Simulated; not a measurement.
# Ba4Ga4Zn2, PBE with spin-orbit coupling: a self-consistent calculation at fixed positions

Program: an electronic-structure code (development build), plane waves with its own PAW datasets. The cell is a known structure type with other elements put in, at an estimated volume. It was generated, and needn't be a real material.

## Input

Lengths are in Å, energies in eV and positions fractional. Keys for the starting density, mixing and convergence are left out.

```yaml
crystal:
  lattice:
    - [0.0, 0.0, 6.637757]
    - [6.739617, -3.429608, 3.318879]
    - [6.739617, 3.429608, -3.318879]
  atoms:
    - { symbol: Ba, position: [0.29777, 0.06494, 0.66048] }
    - { symbol: Ba, position: [0.70223, 0.93506, 0.33952] }
    - { symbol: Ba, position: [0.20223, 0.66048, 0.06494] }
    - { symbol: Ba, position: [0.79777, 0.33952, 0.93506] }
    - { symbol: Ga, position: [0.29336, 0.81765, 0.40437] }
    - { symbol: Ga, position: [0.70664, 0.18235, 0.59563] }
    - { symbol: Ga, position: [0.20664, 0.40437, 0.81765] }
    - { symbol: Ga, position: [0.79336, 0.59563, 0.18235] }
    - { symbol: Zn, position: [0.25, 0.5, 0.5] }
    - { symbol: Zn, position: [0.75, 0.5, 0.5] }
kpoints:
  mp_grid: { grid: [4, 3, 3], shift: [0.5, 0.0, 0.0] }
magnetization:
  noncollinear: true
  spin_orbit: true
scf:
  occupations: { method: fermi_dirac }
hamiltonian:
  pseudopotentials: { kind: paw_fr }
  xc: pbe
basis:
  ecutwfc: 420
```

## Result

- Free energy: -45590.1984 eV per cell, -4559.0198 eV per atom (its zero depends on the PAW datasets)
- Energy extrapolated to zero smearing: -45590.0300 eV per cell
- Valence electrons: 116
- k-points at the start of the run: 12
- Spin: spinor wavefunctions, with every site's spin moment under 0.01 μB

Electrons near each atom are the smooth valence density's integral over a sphere (radii in Å: Ba 1.40, Ga 1.40, Zn 1.40). The spheres may overlap, only waves up to 11 Å⁻¹ are summed, and the values aren't ionic charges.

| Atom | Electrons |
|---|---|
| Ba 1 | 7.39 |
| Ba 2 | 7.39 |
| Ba 3 | 7.39 |
| Ba 4 | 7.39 |
| Ga 5 | 11.92 |
| Ga 6 | 11.92 |
| Ga 7 | 11.92 |
| Ga 8 | 11.92 |
| Zn 9 | 11.36 |
| Zn 10 | 11.36 |

Long-wave Fourier components of the smooth valence density, as its integral over the cell times exp(-iG·r), in electrons:

| h k l | d, Å | Re | Im |
|---|---|---|---|
| 0 1 1 | 6.740 | 25.8 | 0.00 |
| 0 0 1 | 6.113 | -25.8 | 0.00 |
| 0 1 0 | 6.113 | -25.8 | 0.00 |
| 1 1 1 | 3.893 | -20.1 | 0.00 |
| 1 -1 -1 | 3.893 | 20.1 | 0.00 |
| 1 0 -2 | 3.893 | -20.1 | 0.00 |
| 1 2 0 | 3.893 | 20.1 | 0.00 |
| 0 1 2 | 3.759 | -18.2 | 0.00 |
| 0 2 1 | 3.759 | -18.2 | 0.00 |
| 0 1 -1 | 3.430 | -29.4 | 0.00 |
| 0 2 2 | 3.370 | -34.1 | 0.00 |
| 2 1 -1 | 3.319 | 36.5 | 0.00 |
| 0 0 2 | 3.057 | 13.3 | 0.00 |
| 0 2 0 | 3.057 | 13.3 | 0.00 |

This state isn't known to be the ground state.
